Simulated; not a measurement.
# Ba2H2Cl2, a composed functional: a self-consistent calculation at fixed positions

Program: an electronic-structure code (development build), plane waves with its own PAW datasets. The cell is strained, with displaced atoms. It was generated, and needn't be a real material.

## Input

Lengths are in Å, energies in eV and positions fractional. Keys for the starting density, mixing and convergence are left out.

```yaml
crystal:
  lattice:
    - [4.325972, 0.124313, -0.058364]
    - [0.124313, 4.552877, -0.152553]
    - [-0.095358, -0.249248, 6.961128]
  atoms:
    - { symbol: Ba, position: [0.02635, 0.484492, 0.223615] }
    - { symbol: Ba, position: [0.590422, 0.010702, 0.776876] }
    - { symbol: H, position: [0.979015, 0.056681, 0.029148] }
    - { symbol: H, position: [0.57123, 0.542269, 0.981288] }
    - { symbol: Cl, position: [0.981443, 0.428477, 0.617951] }
    - { symbol: Cl, position: [0.552615, 0.022252, 0.35504] }
kpoints:
  mp_grid: { grid: [3, 2, 2], shift: [0, 0, 0] }
magnetization:
  spin_polarized: false
scf:
  occupations: { method: fermi_dirac }
hamiltonian:
  pseudopotentials: { kind: paw }
  xc:
    exchange: pbe
    correlation: pbe
    exx: [{ coeff: 0.183, omega: 0.516 }, { coeff: 0.124 }]
basis:
  ecutwfc: 420
```

## Result

The hybrid ran on the mesh above. Its free energy and density were then corrected to a 4×4×3 mesh, by adding the change that a PBE run showed between the two meshes.

- Free energy: -14105.8077 eV per cell, -2350.9680 eV per atom (its zero depends on the PAW datasets)
- Valence electrons: 36
- k-points at the start of the run: 8
- Spin: not polarised

Electrons near each atom are the smooth valence density's integral over a sphere (radii in Å: Ba 1.40, H 0.66, Cl 1.28). The spheres may overlap, only waves up to 11 Å⁻¹ are summed, and the values aren't ionic charges.

| Atom | Electrons |
|---|---|
| Ba 1 | 7.39 |
| Ba 2 | 7.37 |
| H 3 | 0.67 |
| H 4 | 0.64 |
| Cl 5 | 6.31 |
| Cl 6 | 6.28 |

Long-wave Fourier components of the smooth valence density, as its integral over the cell times exp(-iG·r), in electrons:

| h k l | d, Å | Re | Im |
|---|---|---|---|
| 0 0 1 | 6.947 | -3.70 | -0.82 |
| 0 1 0 | 4.539 | 0.45 | -4.11 |
| 1 0 0 | 4.320 | 1.14 | 4.96 |
| 0 1 -1 | 3.924 | -0.42 | -1.29 |
| 1 0 -1 | 3.709 | 2.03 | 1.96 |
| 0 1 1 | 3.687 | 0.87 | 4.35 |
| 1 0 1 | 3.629 | -2.96 | -2.79 |
| 0 0 2 | 3.474 | -7.06 | -0.19 |
| 1 1 0 | 3.218 | -12.3 | 1.46 |
| 1 -1 0 | 3.047 | -12.0 | 4.76 |
| 1 1 -1 | 2.997 | 3.83 | -1.01 |
| 0 1 -2 | 2.854 | 0.06 | -7.32 |
| 1 1 1 | 2.849 | 5.21 | 0.97 |
| 1 -1 1 | 2.821 | 3.99 | 0.11 |

This state isn't known to be the ground state.
